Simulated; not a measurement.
# F2Be2Br6, PBE: a self-consistent calculation at fixed positions

Program: an electronic-structure code (development build), plane waves with its own PAW datasets. The cell is a known structure type with other elements put in, then strained and with its atoms displaced. It was generated, and needn't be a real material.

## Input

Lengths are in Å, energies in eV and positions fractional. Keys for the starting density, mixing and convergence are left out.

```yaml
crystal:
  lattice:
    - [0.103306, 3.825211, 0.021876]
    - [7.999548, -1.686953, 0.082463]
    - [3.473692, 0.051694, -8.209651]
  atoms:
    - { symbol: F, position: [0.788385, 0.466471, 0.550279] }
    - { symbol: F, position: [0.226841, 0.516631, 0.453657] }
    - { symbol: Be, position: [0.1854, 0.389324, 0.695293] }
    - { symbol: Be, position: [0.791071, 0.602132, 0.289949] }
    - { symbol: Br, position: [0.324201, 0.631154, 0.755764] }
    - { symbol: Br, position: [0.662319, 0.330365, 0.246619] }
    - { symbol: Br, position: [0.631346, 0.247333, 0.955172] }
    - { symbol: Br, position: [0.338867, 0.769884, 0.065982] }
    - { symbol: Br, position: [0.998813, 0.09957, 0.646096] }
    - { symbol: Br, position: [0.921926, 0.912978, 0.360776] }
kpoints:
  mp_grid: { grid: [5, 3, 3], shift: [0.0, 0.5, 0.5] }
magnetization:
  spin_polarized: false
scf:
  occupations: { method: fermi_dirac }
  lower_state_search: "off"
hamiltonian:
  pseudopotentials: { kind: paw }
  xc: pbe
basis:
  ecutwfc: 420
```

## Result

- Free energy: -18498.6124 eV per cell, -1849.8612 eV per atom (its zero depends on the PAW datasets)
- Energy extrapolated to zero smearing: -18498.3914 eV per cell
- Valence electrons: 60
- k-points at the start of the run: 23
- Spin: not polarised

Electrons near each atom are the smooth valence density's integral over a sphere (radii in Å: F 0.96, Be 1.31, Br 1.40). The spheres may overlap, only waves up to 11 Å⁻¹ are summed, and the values aren't ionic charges.

| Atom | Electrons |
|---|---|
| F 1 | 6.60 |
| F 2 | 6.60 |
| Be 3 | 1.47 |
| Be 4 | 1.15 |
| Br 5 | 5.93 |
| Br 6 | 5.87 |
| Br 7 | 5.82 |
| Br 8 | 5.88 |
| Br 9 | 5.84 |
| Br 10 | 5.80 |

Long-wave Fourier components of the smooth valence density, as its integral over the cell times exp(-iG·r), in electrons:

| h k l | d, Å | Re | Im |
|---|---|---|---|
| 0 0 1 | 8.249 | -9.67 | -0.47 |
| 0 1 0 | 7.443 | -11.7 | -2.01 |
| 0 1 1 | 7.001 | 9.59 | -0.91 |
| 0 1 -1 | 4.709 | 6.41 | 1.96 |
| 0 1 2 | 4.379 | -6.12 | -0.33 |
| 0 0 2 | 4.125 | 4.81 | -1.12 |
| 0 2 1 | 4.009 | -9.01 | 1.46 |
| 1 0 0 | 3.751 | 1.62 | 1.03 |
| 0 2 0 | 3.721 | 4.65 | 1.20 |
| 1 -1 0 | 3.653 | -6.19 | 1.90 |
| 1 0 1 | 3.529 | -7.48 | -0.17 |
| 0 2 2 | 3.500 | 2.11 | 3.52 |
| 1 -1 -1 | 3.475 | -1.22 | -2.66 |
| 1 0 -1 | 3.310 | -12.3 | -2.09 |

This state isn't known to be the ground state.
